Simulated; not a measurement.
# Ge2BLi4, PBE: a self-consistent calculation at fixed positions

Program: an electronic-structure code (development build), plane waves with its own PAW datasets. The cell matches entry 2020535 of the Crystallography Open Database, at 1.026 times its volume per atom.

## Input

Lengths are in Å, energies in eV and positions fractional. Keys for the starting density, mixing and convergence are left out.

```yaml
crystal:
  lattice:
    - [4.498415, 0.0, 0.0]
    - [-2.249208, 3.895749, 0.0]
    - [-2.249208, 1.298583, 6.158753]
  atoms:
    - { symbol: Ge, position: [0.40695, 0.59305, 0.22085] }
    - { symbol: Ge, position: [0.26645, 0.73355, 0.79935] }
    - { symbol: B, position: [0.1244, 0.8756, 0.3732] }
    - { symbol: Li, position: [0.836, 0.164, 0.508] }
    - { symbol: Li, position: [0.7006, 0.2994, 0.1018] }
    - { symbol: Li, position: [0.9967, 0.0033, 0.9901] }
    - { symbol: Li, position: [0.541, 0.459, 0.623] }
kpoints:
  mp_grid: { grid: [5, 5, 3], shift: [0.5, 0.5, 0.0] }
magnetization:
  spin_polarized: false
scf:
  occupations: { method: fermi_dirac }
  lower_state_search: "off"
hamiltonian:
  pseudopotentials: { kind: paw }
  xc: pbe
basis:
  ecutwfc: 420
```

## Result

- Free energy: -9563.6383 eV per cell, -1366.2340 eV per atom (its zero depends on the PAW datasets)
- Energy extrapolated to zero smearing: -9563.5931 eV per cell
- Valence electrons: 43
- k-points at the start of the run: 24
- Spin: not polarised

Electrons near each atom are the smooth valence density's integral over a sphere (radii in Å: Ge 1.40, B 1.15, Li 1.40). The spheres may overlap, only waves up to 11 Å⁻¹ are summed, and the values aren't ionic charges.

| Atom | Electrons |
|---|---|
| Ge 1 | 12.82 |
| Ge 2 | 12.80 |
| B 3 | 2.21 |
| Li 4 | 2.62 |
| Li 5 | 2.72 |
| Li 6 | 2.77 |
| Li 7 | 2.73 |

Long-wave Fourier components of the smooth valence density, as its integral over the cell times exp(-iG·r), in electrons:

| h k l | d, Å | Re | Im |
|---|---|---|---|
| 0 0 1 | 6.159 | 4.64 | -1.55 |
| 0 1 0 | 3.812 | -8.40 | 13.8 |
| 1 0 0 | 3.812 | -8.40 | -13.8 |
| 1 -1 -1 | 3.812 | -8.40 | 13.8 |
| 0 1 1 | 3.590 | -5.01 | 9.91 |
| 1 0 -1 | 3.590 | -5.01 | -9.91 |
| 1 -1 0 | 3.590 | -4.99 | 9.91 |
| 0 0 2 | 3.079 | -12.9 | 0.02 |
| 1 -1 -2 | 2.978 | 3.18 | -1.82 |
| 0 1 -1 | 2.978 | 3.21 | -1.80 |
| 1 0 1 | 2.978 | 3.21 | 1.80 |
| 0 1 2 | 2.681 | 3.86 | -8.75 |
| 1 0 -2 | 2.681 | 3.86 | 8.75 |
| 1 -1 1 | 2.681 | 3.87 | -8.73 |

This state isn't known to be the ground state.
